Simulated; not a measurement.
# Fe3O8ClPb3Br, a composed functional: a self-consistent calculation at fixed positions

Program: an electronic-structure code (development build), plane waves with its own PAW datasets. The cell is a crystal's, with a point defect. It was generated, and needn't be a real material.

## Input

Lengths are in Å, energies in eV and positions fractional. Keys for the starting density, mixing and convergence are left out.

```yaml
crystal:
  lattice:
    - [3.951538, 0.03097, 0.038925]
    - [0.03097, 3.975771, -0.055546]
    - [0.1522, -0.217189, 15.384063]
  atoms:
    - { symbol: Fe, position: [0.000521, 0.99547, 0.497676] }
    - { symbol: O, position: [0.983947, 0.471033, 0.497589] }
    - { symbol: O, position: [0.519476, 0.006838, 0.486944] }
    - { symbol: Cl, position: [0.99163, 0.998556, 0.998226] }
    - { symbol: Pb, position: [0.542778, 0.47468, 0.123529] }
    - { symbol: Pb, position: [0.514945, 0.48488, 0.883114] }
    - { symbol: Br, position: [0.505246, 0.490399, 0.36937] }
    - { symbol: Pb, position: [0.510306, 0.538283, 0.606639] }
    - { symbol: Fe, position: [0.016422, 0.996663, 0.253671] }
    - { symbol: Fe, position: [0.973575, 0.991526, 0.754245] }
    - { symbol: O, position: [0.023157, 0.000938, 0.366656] }
    - { symbol: O, position: [0.977165, 0.995276, 0.63161] }
    - { symbol: O, position: [0.992291, 0.47126, 0.213139] }
    - { symbol: O, position: [0.482898, 0.976013, 0.214366] }
    - { symbol: O, position: [0.013402, 0.525409, 0.7868] }
    - { symbol: O, position: [0.497694, 0.993856, 0.784204] }
kpoints:
  mp_grid: { grid: [5, 5, 2], shift: [0.0, 0.0, 0.0] }
magnetization:
  spin_polarized: false
scf:
  occupations: { method: fermi_dirac, width: 0.0522 }
  lower_state_search: "off"
hamiltonian:
  pseudopotentials: { kind: paw }
  xc: { exchange: { rpbe: 0.88, slater: 0.12 }, correlation: lda }
basis:
  ecutwfc: 420
```

## Result

- Free energy: -57906.4798 eV per cell, -3619.1550 eV per atom (its zero depends on the PAW datasets)
- Energy extrapolated to zero smearing: -57906.4085 eV per cell
- Valence electrons: 152
- k-points at the start of the run: 26
- Spin: not polarised

Electrons near each atom are the smooth valence density's integral over a sphere (radii in Å: Fe 1.40, O 0.95, Cl 1.28, Pb 1.40, Br 1.40). The spheres may overlap, only waves up to 11 Å⁻¹ are summed, and the values aren't ionic charges.

| Atom | Electrons |
|---|---|
| Fe 1 | 16.14 |
| O 2 | 5.60 |
| O 3 | 5.56 |
| Cl 4 | 6.24 |
| Pb 5 | 11.91 |
| Pb 6 | 11.84 |
| Br 7 | 5.86 |
| Pb 8 | 11.79 |
| Fe 9 | 16.15 |
| Fe 10 | 15.99 |
| O 11 | 5.54 |
| O 12 | 5.61 |
| O 13 | 5.61 |
| O 14 | 5.61 |
| O 15 | 5.61 |
| O 16 | 5.62 |

Long-wave Fourier components of the smooth valence density, as its integral over the cell times exp(-iG·r), in electrons:

| h k l | d, Å | Re | Im |
|---|---|---|---|
| 0 0 1 | 15.377 | -18.9 | 2.27 |
| 0 0 2 | 7.689 | -15.1 | -2.93 |
| 0 0 3 | 5.126 | -29.3 | 5.41 |
| 0 1 0 | 3.974 | 21.5 | 0.78 |
| 1 0 0 | 3.951 | 21.1 | 5.41 |
| 0 1 -1 | 3.874 | -14.8 | 0.37 |
| 1 0 1 | 3.845 | -21.2 | -1.63 |
| 0 0 4 | 3.844 | 24.8 | -2.91 |
| 0 1 1 | 3.822 | -22.1 | -4.95 |
| 1 0 -1 | 3.808 | -14.4 | 3.36 |
| 0 1 -2 | 3.572 | -13.0 | -8.68 |
| 1 0 2 | 3.543 | -7.93 | 6.97 |
| 0 1 2 | 3.490 | -10.4 | 4.60 |
| 1 0 -2 | 3.486 | -14.3 | -3.99 |

This state isn't known to be the ground state.
